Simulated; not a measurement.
# Ce2B2O8, a composed functional: a self-consistent calculation at fixed positions

Program: an electronic-structure code (development build), plane waves with its own PAW datasets. The cell is a known structure type with other elements put in, at an estimated volume. It was generated, and needn't be a real material.

## Input

Lengths are in Å, energies in eV and positions fractional. Keys for the starting density, mixing and convergence are left out.

```yaml
crystal:
  lattice:
    - [-3.314361, 3.314361, 2.951737]
    - [3.314361, -3.314361, 2.951737]
    - [3.314361, 3.314361, -2.951737]
  atoms:
    - { symbol: Ce, position: [0.875, 0.125, 0.75] }
    - { symbol: Ce, position: [0.125, 0.875, 0.25] }
    - { symbol: B, position: [0.375, 0.625, 0.75] }
    - { symbol: B, position: [0.625, 0.375, 0.25] }
    - { symbol: O, position: [0.2691, 0.1989, 0.0702] }
    - { symbol: O, position: [0.1989, 0.6287, 0.9298] }
    - { symbol: O, position: [0.6287, 0.1989, 0.4298] }
    - { symbol: O, position: [0.1989, 0.2691, 0.5702] }
    - { symbol: O, position: [0.7309, 0.8011, 0.9298] }
    - { symbol: O, position: [0.8011, 0.7309, 0.4298] }
    - { symbol: O, position: [0.3713, 0.8011, 0.5702] }
    - { symbol: O, position: [0.8011, 0.3713, 0.0702] }
kpoints:
  mp_grid: { grid: [4, 4, 4], shift: [0.5, 0.5, 0.5] }
magnetization:
  spin_polarized: false
scf:
  occupations: { method: fermi_dirac }
  lower_state_search: standard
hamiltonian:
  pseudopotentials: { kind: paw }
  xc: { exchange: r2scan, correlation: pbe }
basis:
  ecutwfc: 500
```

## Result

- Free energy: -18048.5525 eV per cell, -1504.0460 eV per atom (its zero depends on the PAW datasets)
- Energy extrapolated to zero smearing: -18048.4405 eV per cell
- Valence electrons: 78
- k-points at the start of the run: 11
- Spin: not polarised

Electrons near each atom are the smooth valence density's integral over a sphere (radii in Å: Ce 1.40, B 1.15, O 0.95). The spheres may overlap, only waves up to 11 Å⁻¹ are summed, and the values aren't ionic charges.

| Atom | Electrons |
|---|---|
| Ce 1 | 9.73 |
| Ce 2 | 9.73 |
| B 3 | 3.78 |
| B 4 | 3.78 |
| O 5 | 5.79 |
| O 6 | 5.79 |
| O 7 | 5.79 |
| O 8 | 5.79 |
| O 9 | 5.79 |
| O 10 | 5.79 |
| O 11 | 5.79 |
| O 12 | 5.79 |

Long-wave Fourier components of the smooth valence density, as its integral over the cell times exp(-iG·r), in electrons:

| h k l | d, Å | Re | Im |
|---|---|---|---|
| 0 1 0 | 4.409 | 5.89 | 0.00 |
| 0 1 -1 | 4.409 | -5.89 | 0.00 |
| 1 0 0 | 4.409 | 5.89 | 0.00 |
| 1 0 -1 | 4.409 | 5.89 | 0.00 |
| 1 -1 -1 | 3.314 | 19.8 | 0.00 |
| 1 -1 1 | 3.314 | -19.8 | 0.00 |
| 1 -2 0 | 2.649 | 6.16 | 0.00 |
| 1 -2 1 | 2.649 | 6.16 | 0.00 |
| 2 -1 0 | 2.649 | 6.16 | 0.00 |
| 0 1 1 | 2.649 | -6.16 | 0.00 |
| 0 1 -2 | 2.649 | 6.16 | 0.00 |
| 1 0 1 | 2.649 | 6.16 | 0.00 |
| 1 0 -2 | 2.649 | 6.16 | 0.00 |
| 2 -1 -1 | 2.649 | -6.16 | 0.00 |

This state isn't known to be the ground state.
